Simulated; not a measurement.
# La2Fe2P2O2, PBE0: a self-consistent calculation at fixed positions

Program: an electronic-structure code (development build), plane waves with its own PAW datasets. The cell is a known structure type with other elements put in, at an estimated volume. It was generated, and needn't be a real material.

## Input

Lengths are in Å, energies in eV and positions fractional. Keys for the starting density, mixing and convergence are left out.

```yaml
crystal:
  lattice:
    - [4.020951, 0.0, 0.0]
    - [0.0, 4.020951, 0.0]
    - [0.0, 0.0, 8.709755]
  atoms:
    - { symbol: La, position: [0.25, 0.25, 0.14154] }
    - { symbol: La, position: [0.75, 0.75, 0.85846] }
    - { symbol: Fe, position: [0.75, 0.25, 0.5] }
    - { symbol: Fe, position: [0.25, 0.75, 0.5] }
    - { symbol: P, position: [0.25, 0.25, 0.6512] }
    - { symbol: P, position: [0.75, 0.75, 0.3488] }
    - { symbol: O, position: [0.75, 0.25, 0.0] }
    - { symbol: O, position: [0.25, 0.75, 0.0] }
kpoints:
  mp_grid: { grid: [3, 3, 1], shift: [0, 0, 0] }
magnetization:
  spin_polarized: false
scf:
  occupations: { method: fermi_dirac }
hamiltonian:
  pseudopotentials: { kind: paw }
  xc: pbe0
basis:
  ecutwfc: 420
```

## Result

The hybrid ran on the mesh above. Its free energy and density were then corrected to a 5×5×2 mesh, by adding the change that a PBE run showed between the two meshes.

- Free energy: -24119.1008 eV per cell, -3014.8876 eV per atom (its zero depends on the PAW datasets)
- Valence electrons: 76
- k-points at the start of the run: 3
- Spin: not polarised

Electrons near each atom are the smooth valence density's integral over a sphere (radii in Å: La 1.40, Fe 1.40, P 1.39, O 0.95). The spheres may overlap, only waves up to 11 Å⁻¹ are summed, and the values aren't ionic charges.

| Atom | Electrons |
|---|---|
| La 1 | 8.23 |
| La 2 | 8.23 |
| Fe 3 | 15.73 |
| Fe 4 | 15.73 |
| P 5 | 4.59 |
| P 6 | 4.59 |
| O 7 | 5.77 |
| O 8 | 5.77 |

Long-wave Fourier components of the smooth valence density, as its integral over the cell times exp(-iG·r), in electrons:

| h k l | d, Å | Re | Im |
|---|---|---|---|
| 0 0 1 | 8.710 | -12.1 | 0.00 |
| 0 0 2 | 4.355 | 33.2 | 0.00 |
| 0 1 1 | 3.651 | -4.17 | 0.00 |
| 0 1 -1 | 3.651 | 4.17 | 0.00 |
| 1 0 1 | 3.651 | -4.17 | 0.00 |
| 1 0 -1 | 3.651 | 4.17 | 0.00 |
| 0 1 2 | 2.954 | -10.8 | 0.00 |
| 0 1 -2 | 2.954 | 10.8 | 0.00 |
| 1 0 2 | 2.954 | -10.8 | 0.00 |
| 1 0 -2 | 2.954 | 10.8 | 0.00 |
| 0 0 3 | 2.903 | -17.0 | 0.00 |
| 1 1 0 | 2.843 | 20.6 | 0.00 |
| 1 -1 0 | 2.843 | -20.6 | 0.00 |
| 1 1 1 | 2.703 | -15.6 | 0.00 |

This state isn't known to be the ground state.
